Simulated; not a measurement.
# S4Rb4Ir2, a composed functional: a self-consistent calculation at fixed positions

Program: an electronic-structure code (development build), plane waves with its own PAW datasets. The cell is a known structure type with other elements put in, at an estimated volume. It was generated, and needn't be a real material.

## Input

Lengths are in Å, energies in eV and positions fractional. Keys for the starting density, mixing and convergence are left out.

```yaml
crystal:
  lattice:
    - [0.0, 0.0, 6.39702321]
    - [7.23437782, 0.0, 0.0]
    - [3.61718942, 6.67648049, -3.1985116]
  atoms:
    - { symbol: S, position: [0.8996, 0.2877, 0.7992] }
    - { symbol: S, position: [0.1004, 0.7123, 0.2008] }
    - { symbol: S, position: [0.6004, 0.0869, 0.2008] }
    - { symbol: S, position: [0.3996, 0.9131, 0.7992] }
    - { symbol: Rb, position: [0.14885, 0.19605, 0.2977] }
    - { symbol: Rb, position: [0.85115, 0.80395, 0.7023] }
    - { symbol: Rb, position: [0.35115, 0.49375, 0.7023] }
    - { symbol: Rb, position: [0.64885, 0.50625, 0.2977] }
    - { symbol: Ir, position: [0.25, 0.0, 0.0] }
    - { symbol: Ir, position: [0.75, 0.0, 0.0] }
kpoints:
  mp_grid: { grid: [3, 3, 3], shift: [0.0, 0.0, 0.0] }
magnetization:
  spin_polarized: false
scf:
  occupations: { method: fermi_dirac }
  lower_state_search: "off"
hamiltonian:
  pseudopotentials: { kind: paw }
  xc: { exchange: { pbe: 0.81, b88: 0.19 }, correlation: pbe }
basis:
  ecutwfc: 420
```

## Result

- Free energy: -40579.9093 eV per cell, -4057.9909 eV per atom (its zero depends on the PAW datasets)
- Energy extrapolated to zero smearing: -40579.7478 eV per cell
- Valence electrons: 94
- k-points at the start of the run: 8
- Spin: not polarised

Electrons near each atom are the smooth valence density's integral over a sphere (radii in Å: S 1.32, Rb 1.40, Ir 1.40). The spheres may overlap, only waves up to 11 Å⁻¹ are summed, and the values aren't ionic charges.

| Atom | Electrons |
|---|---|
| S 1 | 5.29 |
| S 2 | 5.29 |
| S 3 | 5.29 |
| S 4 | 5.29 |
| Rb 5 | 7.47 |
| Rb 6 | 7.47 |
| Rb 7 | 7.47 |
| Rb 8 | 7.47 |
| Ir 9 | 15.76 |
| Ir 10 | 15.76 |

Long-wave Fourier components of the smooth valence density, as its integral over the cell times exp(-iG·r), in electrons:

| h k l | d, Å | Re | Im |
|---|---|---|---|
| 0 0 1 | 6.676 | 28.0 | 0.00 |
| 0 1 0 | 6.361 | 26.6 | 0.00 |
| 0 1 1 | 6.361 | 26.6 | 0.00 |
| 1 1 1 | 3.893 | -4.00 | 0.00 |
| 1 1 -1 | 3.893 | 4.00 | 0.00 |
| 1 -1 0 | 3.893 | 4.00 | 0.00 |
| 1 -1 -2 | 3.893 | -4.00 | 0.00 |
| 0 1 2 | 3.791 | 33.1 | 0.00 |
| 0 1 -1 | 3.791 | 33.1 | 0.00 |
| 0 2 1 | 3.617 | 5.63 | 0.00 |
| 0 0 2 | 3.338 | -4.15 | 0.00 |
| 2 0 -1 | 3.199 | 8.70 | 0.00 |
| 0 2 0 | 3.180 | 20.2 | 0.00 |
| 0 2 2 | 3.180 | 20.2 | 0.00 |

This state isn't known to be the ground state.
